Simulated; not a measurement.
# Ba2W2O8, PBE: a self-consistent calculation at fixed positions

Program: an electronic-structure code (development build), plane waves with its own PAW datasets. The cell is disordered. It was generated, and needn't be a real material.

## Input

Lengths are in Å, energies in eV and positions fractional. Keys for the starting density, mixing and convergence are left out.

```yaml
crystal:
  lattice:
    - [6.482847, -0.863691, -0.885325]
    - [-0.825458, 5.133658, 0.184924]
    - [-0.265096, 1.065467, 6.495192]
  atoms:
    - { symbol: Ba, position: [0.191066, 0.179716, 0.903311] }
    - { symbol: Ba, position: [0.666603, 0.869538, 0.138272] }
    - { symbol: W, position: [0.390055, 0.326111, 0.438181] }
    - { symbol: W, position: [0.04572, 0.714855, 0.568752] }
    - { symbol: O, position: [0.988268, 0.598425, 0.217546] }
    - { symbol: O, position: [0.595289, 0.109349, 0.7283] }
    - { symbol: O, position: [0.185116, 0.64062, 0.045632] }
    - { symbol: O, position: [0.621563, 0.466973, 0.889862] }
    - { symbol: O, position: [0.293535, 0.803594, 0.309463] }
    - { symbol: O, position: [0.728541, 0.871114, 0.671558] }
    - { symbol: O, position: [0.887387, 0.408467, 0.994115] }
    - { symbol: O, position: [0.03383, 0.263849, 0.245443] }
kpoints:
  mp_grid: { grid: [3, 4, 3], shift: [0.5, 0.0, 0.5] }
magnetization:
  spin_polarized: false
scf:
  occupations: { method: fermi_dirac }
  lower_state_search: "off"
hamiltonian:
  pseudopotentials: { kind: paw }
  xc: pbe
basis:
  ecutwfc: 420
```

## Result

- Free energy: -37179.4402 eV per cell, -3098.2867 eV per atom (its zero depends on the PAW datasets)
- Energy extrapolated to zero smearing: -37179.2167 eV per cell
- Valence electrons: 96
- k-points at the start of the run: 19
- Spin: not polarised

Electrons near each atom are the smooth valence density's integral over a sphere (radii in Å: Ba 1.40, W 1.40, O 0.95). The spheres may overlap, only waves up to 11 Å⁻¹ are summed, and the values aren't ionic charges.

| Atom | Electrons |
|---|---|
| Ba 1 | 7.40 |
| Ba 2 | 7.37 |
| W 3 | 11.72 |
| W 4 | 11.73 |
| O 5 | 5.36 |
| O 6 | 5.33 |
| O 7 | 5.39 |
| O 8 | 5.32 |
| O 9 | 5.38 |
| O 10 | 5.28 |
| O 11 | 5.33 |
| O 12 | 5.41 |

Long-wave Fourier components of the smooth valence density, as its integral over the cell times exp(-iG·r), in electrons:

| h k l | d, Å | Re | Im |
|---|---|---|---|
| 0 0 1 | 6.386 | 0.54 | -4.48 |
| 1 0 0 | 6.251 | 7.65 | -6.36 |
| 0 1 0 | 4.920 | -8.28 | 3.24 |
| 1 0 -1 | 4.827 | 14.7 | 14.3 |
| 1 -1 0 | 4.476 | -5.65 | -5.82 |
| 0 1 1 | 4.226 | -1.81 | 2.22 |
| 1 0 1 | 4.177 | -7.22 | 1.19 |
| 1 -1 -1 | 4.173 | -13.6 | 3.98 |
| 0 1 -1 | 3.635 | -7.64 | -10.5 |
| 1 1 0 | 3.453 | -10.1 | 13.7 |
| 1 -1 1 | 3.306 | 0.53 | 11.8 |
| 0 0 2 | 3.193 | 1.57 | -2.14 |
| 2 0 0 | 3.126 | 2.68 | -9.97 |
| 1 1 1 | 3.075 | -6.16 | -16.7 |

This state isn't known to be the ground state.
